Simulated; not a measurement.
# Ho2Cl2O4H4, PBE: a self-consistent calculation at fixed positions

Program: an electronic-structure code (development build), plane waves with its own PAW datasets. The cell is a known structure type with other elements put in, then strained and with its atoms displaced. It was generated, and needn't be a real material.

## Input

Lengths are in Å, energies in eV and positions fractional. Keys for the starting density, mixing and convergence are left out.

```yaml
crystal:
  lattice:
    - [6.364516, -0.089358, -0.031296]
    - [-0.051682, 3.590057, -0.036571]
    - [-1.924664, -0.037829, 6.536768]
  atoms:
    - { symbol: Ho, position: [0.28479, 0.252207, 0.110082] }
    - { symbol: Ho, position: [0.711373, 0.750538, 0.887188] }
    - { symbol: Cl, position: [0.234221, 0.751326, 0.428267] }
    - { symbol: Cl, position: [0.772305, 0.252314, 0.573983] }
    - { symbol: O, position: [0.107055, 0.753341, 0.909359] }
    - { symbol: O, position: [0.896298, 0.250727, 0.093904] }
    - { symbol: H, position: [0.130632, 0.75214, 0.767697] }
    - { symbol: H, position: [0.872133, 0.251118, 0.232388] }
    - { symbol: O, position: [0.549688, 0.750392, 0.161333] }
    - { symbol: O, position: [0.452856, 0.253533, 0.838357] }
    - { symbol: H, position: [0.659356, 0.747605, 0.303971] }
    - { symbol: H, position: [0.343534, 0.245593, 0.700271] }
kpoints:
  mp_grid: { grid: [3, 5, 3], shift: [0.5, 0.5, 0.0] }
magnetization:
  spin_polarized: false
scf:
  occupations: { method: fermi_dirac }
  lower_state_search: "off"
hamiltonian:
  pseudopotentials: { kind: paw }
  xc: pbe
basis:
  ecutwfc: 420
```

## Result

- Free energy: -27138.3821 eV per cell, -2261.5318 eV per atom (its zero depends on the PAW datasets)
- Energy extrapolated to zero smearing: -27137.6377 eV per cell
- Valence electrons: 84
- k-points at the start of the run: 23
- Spin: not polarised

Electrons near each atom are the smooth valence density's integral over a sphere (radii in Å: Ho 1.40, Cl 1.28, O 0.95, H 0.66). The spheres may overlap, only waves up to 11 Å⁻¹ are summed, and the values aren't ionic charges.

| Atom | Electrons |
|---|---|
| Ho 1 | 18.83 |
| Ho 2 | 18.82 |
| Cl 3 | 6.21 |
| Cl 4 | 6.22 |
| O 5 | 5.81 |
| O 6 | 5.82 |
| H 7 | 0.92 |
| H 8 | 0.97 |
| O 9 | 5.80 |
| O 10 | 5.83 |
| H 11 | 0.92 |
| H 12 | 0.98 |

Long-wave Fourier components of the smooth valence density, as its integral over the cell times exp(-iG·r), in electrons:

| h k l | d, Å | Re | Im |
|---|---|---|---|
| 0 0 1 | 6.526 | 32.7 | 0.23 |
| 1 0 0 | 6.094 | -8.56 | -0.14 |
| 1 0 -1 | 5.274 | 12.9 | 0.09 |
| 1 0 1 | 3.926 | -20.5 | -0.61 |
| 0 1 0 | 3.588 | -0.19 | -0.01 |
| 1 0 -2 | 3.298 | 19.7 | -0.11 |
| 0 0 2 | 3.263 | 7.37 | -0.05 |
| 0 1 -1 | 3.172 | 11.7 | -0.25 |
| 1 -1 0 | 3.138 | 16.9 | 0.60 |
| 2 0 -1 | 3.127 | -14.2 | -0.76 |
| 0 1 1 | 3.118 | -11.8 | -0.02 |
| 1 1 0 | 3.049 | -16.4 | -0.42 |
| 2 0 0 | 3.047 | -22.1 | -0.45 |
| 1 -1 -1 | 2.984 | 14.6 | 0.16 |

This state isn't known to be the ground state.
